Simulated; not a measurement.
# Cd2Rh4Li8, PBE: a self-consistent calculation at fixed positions

Program: an electronic-structure code (development build), plane waves with its own PAW datasets. The cell is a known structure type with other elements put in, then strained and with its atoms displaced. It was generated, and needn't be a real material.

## Input

Lengths are in Å, energies in eV and positions fractional. Keys for the starting density, mixing and convergence are left out.

```yaml
crystal:
  lattice:
    - [0.057472, 4.759738, 4.741974]
    - [4.846031, 0.00544, 4.794005]
    - [4.819528, 4.785266, 0.031943]
  atoms:
    - { symbol: Cd, position: [0.988701, 0.995062, 0.020759] }
    - { symbol: Cd, position: [0.252954, 0.248054, 0.247293] }
    - { symbol: Rh, position: [0.629769, 0.634051, 0.629789] }
    - { symbol: Rh, position: [0.105972, 0.654336, 0.608076] }
    - { symbol: Rh, position: [0.636238, 0.609861, 0.121811] }
    - { symbol: Rh, position: [0.64298, 0.137458, 0.608949] }
    - { symbol: Li, position: [0.412491, 0.388266, 0.402366] }
    - { symbol: Li, position: [0.428449, 0.850872, 0.846848] }
    - { symbol: Li, position: [0.396919, 0.36574, 0.841405] }
    - { symbol: Li, position: [0.859149, 0.411034, 0.863959] }
    - { symbol: Li, position: [0.8347, 0.397033, 0.38793] }
    - { symbol: Li, position: [0.862829, 0.841705, 0.863846] }
    - { symbol: Li, position: [0.409617, 0.813267, 0.375131] }
    - { symbol: Li, position: [0.845525, 0.854326, 0.439484] }
kpoints:
  mp_grid: { grid: [4, 3, 3], shift: [0.5, 0.0, 0.0] }
magnetization:
  spin_polarized: false
scf:
  occupations: { method: fermi_dirac }
  lower_state_search: "off"
hamiltonian:
  pseudopotentials: { kind: paw }
  xc: pbe
basis:
  ecutwfc: 420
```

## Result

- Free energy: -43748.7929 eV per cell, -3124.9138 eV per atom (its zero depends on the PAW datasets)
- Energy extrapolated to zero smearing: -43748.7103 eV per cell
- Valence electrons: 132
- k-points at the start of the run: 18
- Spin: not polarised

Electrons near each atom are the smooth valence density's integral over a sphere (radii in Å: Cd 1.40, Rh 1.40, Li 1.40). The spheres may overlap, only waves up to 11 Å⁻¹ are summed, and the values aren't ionic charges.

| Atom | Electrons |
|---|---|
| Cd 1 | 18.74 |
| Cd 2 | 18.74 |
| Rh 3 | 16.29 |
| Rh 4 | 16.25 |
| Rh 5 | 16.29 |
| Rh 6 | 16.28 |
| Li 7 | 3.91 |
| Li 8 | 3.68 |
| Li 9 | 3.44 |
| Li 10 | 3.70 |
| Li 11 | 3.78 |
| Li 12 | 3.80 |
| Li 13 | 3.62 |
| Li 14 | 4.36 |

Long-wave Fourier components of the smooth valence density, as its integral over the cell times exp(-iG·r), in electrons:

| h k l | d, Å | Re | Im |
|---|---|---|---|
| 1 1 1 | 5.550 | -4.87 | -7.41 |
| 0 1 0 | 5.542 | -4.70 | 6.58 |
| 0 0 1 | 5.501 | -6.80 | 1.58 |
| 1 0 0 | 5.462 | -2.87 | 10.9 |
| 0 1 1 | 4.803 | -4.15 | -2.13 |
| 1 0 1 | 4.770 | -3.10 | -1.52 |
| 1 1 0 | 4.751 | 2.10 | 1.35 |
| 1 2 1 | 3.408 | 30.1 | 4.47 |
| 1 1 2 | 3.396 | 29.7 | 2.30 |
| 1 -1 0 | 3.373 | 30.0 | -4.82 |
| 0 1 -1 | 3.373 | 28.9 | -0.85 |
| 2 1 1 | 3.359 | 29.7 | -1.57 |
| 1 0 -1 | 3.349 | 29.0 | 0.16 |
| 1 2 2 | 2.910 | 26.3 | -29.4 |

This state isn't known to be the ground state.
